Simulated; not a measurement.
# SbIr, r2SCAN: a self-consistent calculation at fixed positions

Program: an electronic-structure code (development build), plane waves with its own PAW datasets. The cell is a known structure type with other elements put in, at an estimated volume. It was generated, and needn't be a real material.

## Input

Lengths are in Å, energies in eV and positions fractional. Keys for the starting density, mixing and convergence are left out.

```yaml
crystal:
  lattice:
    - [3.378034, 0.0, 0.0]
    - [0.0, 3.378034, 0.0]
    - [0.0, 0.0, 3.805918]
  atoms:
    - { symbol: Sb, position: [0.0, 0.0, 0.0] }
    - { symbol: Ir, position: [0.5, 0.5, 0.5] }
kpoints:
  mp_grid: { grid: [5, 5, 5], shift: [0.0, 0.0, 0.5] }
magnetization:
  spin_polarized: false
scf:
  occupations: { method: fermi_dirac }
  lower_state_search: "off"
hamiltonian:
  pseudopotentials: { kind: paw }
  xc: r2scan
basis:
  ecutwfc: 500
```

## Result

- Free energy: -18446.5596 eV per cell, -9223.2798 eV per atom (its zero depends on the PAW datasets)
- Energy extrapolated to zero smearing: -18446.5278 eV per cell
- Valence electrons: 32
- k-points at the start of the run: 18
- Spin: not polarised

Electrons near each atom are the smooth valence density's integral over a sphere (radii in Å: Sb 1.40, Ir 1.40). The spheres may overlap, only waves up to 11 Å⁻¹ are summed, and the values aren't ionic charges.

| Atom | Electrons |
|---|---|
| Sb 1 | 12.92 |
| Ir 2 | 15.66 |

Long-wave Fourier components of the smooth valence density, as the integral over the cell of the density times exp(-iG·r), in electrons:

| h k l | d, Å | Re | Im |
|---|---|---|---|
| 0 0 1 | 3.806 | -1.66 | 0.00 |
| 0 1 0 | 3.378 | -1.44 | 0.00 |
| 1 0 0 | 3.378 | -1.44 | 0.00 |
| 0 1 1 | 2.526 | 15.7 | 0.00 |
| 0 1 -1 | 2.526 | 15.7 | 0.00 |
| 1 0 1 | 2.526 | 15.7 | 0.00 |
| 1 0 -1 | 2.526 | 15.7 | 0.00 |
| 1 1 0 | 2.389 | 14.7 | 0.00 |
| 1 -1 0 | 2.389 | 14.7 | 0.00 |
| 1 1 1 | 2.023 | 0.14 | 0.00 |
| 1 1 -1 | 2.023 | 0.14 | 0.00 |
| 1 -1 1 | 2.023 | 0.14 | 0.00 |
| 1 -1 -1 | 2.023 | 0.14 | 0.00 |
| 0 0 2 | 1.903 | 10.6 | 0.00 |

This state isn't known to be the ground state.
